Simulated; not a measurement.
# Cu4Si2Mg2Ca8, LDA: a self-consistent calculation at fixed positions

Program: an electronic-structure code (development build), plane waves with its own PAW datasets. The cell is a known structure type with other elements put in, at an estimated volume. It was generated, and needn't be a real material.

## Input

Lengths are in Å, energies in eV and positions fractional. Keys for the starting density, mixing and convergence are left out.

```yaml
crystal:
  lattice:
    - [7.88938, 0.0, 0.0]
    - [0.0, 6.726263, 0.0]
    - [0.0, 0.0, 6.445654]
  atoms:
    - { symbol: Cu, position: [0.25258, 0.17753, 0.4935] }
    - { symbol: Cu, position: [0.24742, 0.82247, 0.9935] }
    - { symbol: Cu, position: [0.74742, 0.17753, 0.4935] }
    - { symbol: Cu, position: [0.75258, 0.82247, 0.9935] }
    - { symbol: Si, position: [0.0, 0.3227, 0.0001] }
    - { symbol: Si, position: [0.5, 0.6773, 0.5001] }
    - { symbol: Mg, position: [0.0, 0.6544, 0.5008] }
    - { symbol: Mg, position: [0.5, 0.3456, 0.0008] }
    - { symbol: Ca, position: [0.2286, 0.1643, 0.121] }
    - { symbol: Ca, position: [0.2714, 0.8357, 0.621] }
    - { symbol: Ca, position: [0.7714, 0.1643, 0.121] }
    - { symbol: Ca, position: [0.7286, 0.8357, 0.621] }
    - { symbol: Ca, position: [0.0, 0.3083, 0.6574] }
    - { symbol: Ca, position: [0.5, 0.6917, 0.1574] }
    - { symbol: Ca, position: [0.0, 0.6368, 0.1078] }
    - { symbol: Ca, position: [0.5, 0.3632, 0.6078] }
kpoints:
  mp_grid: { grid: [3, 3, 3], shift: [0.5, 0.5, 0.5] }
magnetization:
  spin_polarized: false
scf:
  occupations: { method: fermi_dirac }
  lower_state_search: "off"
hamiltonian:
  pseudopotentials: { kind: paw }
  xc: lda
basis:
  ecutwfc: 420
```

## Result

- Free energy: -45400.8351 eV per cell, -2837.5522 eV per atom (its zero depends on the PAW datasets)
- Energy extrapolated to zero smearing: -45400.7081 eV per cell
- Valence electrons: 184
- k-points at the start of the run: 8
- Spin: not polarised

Electrons near each atom are the smooth valence density's integral over a sphere (radii in Å: Cu 1.40, Si 1.40, Mg 1.40, Ca 1.40). The spheres may overlap, only waves up to 11 Å⁻¹ are summed, and the values aren't ionic charges.

| Atom | Electrons |
|---|---|
| Cu 1 | 18.66 |
| Cu 2 | 18.66 |
| Cu 3 | 18.66 |
| Cu 4 | 18.66 |
| Si 5 | 4.04 |
| Si 6 | 4.04 |
| Mg 7 | 9.16 |
| Mg 8 | 9.16 |
| Ca 9 | 9.00 |
| Ca 10 | 9.00 |
| Ca 11 | 9.00 |
| Ca 12 | 9.00 |
| Ca 13 | 9.02 |
| Ca 14 | 9.02 |
| Ca 15 | 9.03 |
| Ca 16 | 9.03 |

Long-wave Fourier components of the smooth valence density, as its integral over the cell times exp(-iG·r), in electrons:

| h k l | d, Å | Re | Im |
|---|---|---|---|
| 0 1 0 | 6.726 | 18.6 | 0.00 |
| 1 1 0 | 5.119 | 0.00 | 3.66 |
| 1 -1 0 | 5.119 | 0.00 | -3.66 |
| 1 0 1 | 4.992 | -3.76 | 0.49 |
| 1 0 -1 | 4.992 | -3.76 | -0.49 |
| 0 1 1 | 4.654 | -1.46 | 40.1 |
| 0 1 -1 | 4.654 | 1.46 | 40.1 |
| 1 1 1 | 4.008 | 4.57 | 0.15 |
| 1 1 -1 | 4.008 | 4.57 | -0.15 |
| 1 -1 1 | 4.008 | 4.57 | 0.15 |
| 1 -1 -1 | 4.008 | 4.57 | -0.15 |
| 2 0 0 | 3.945 | -43.5 | 0.00 |
| 2 1 0 | 3.403 | -61.7 | 0.00 |
| 2 -1 0 | 3.403 | -61.7 | 0.00 |

This state isn't known to be the ground state.
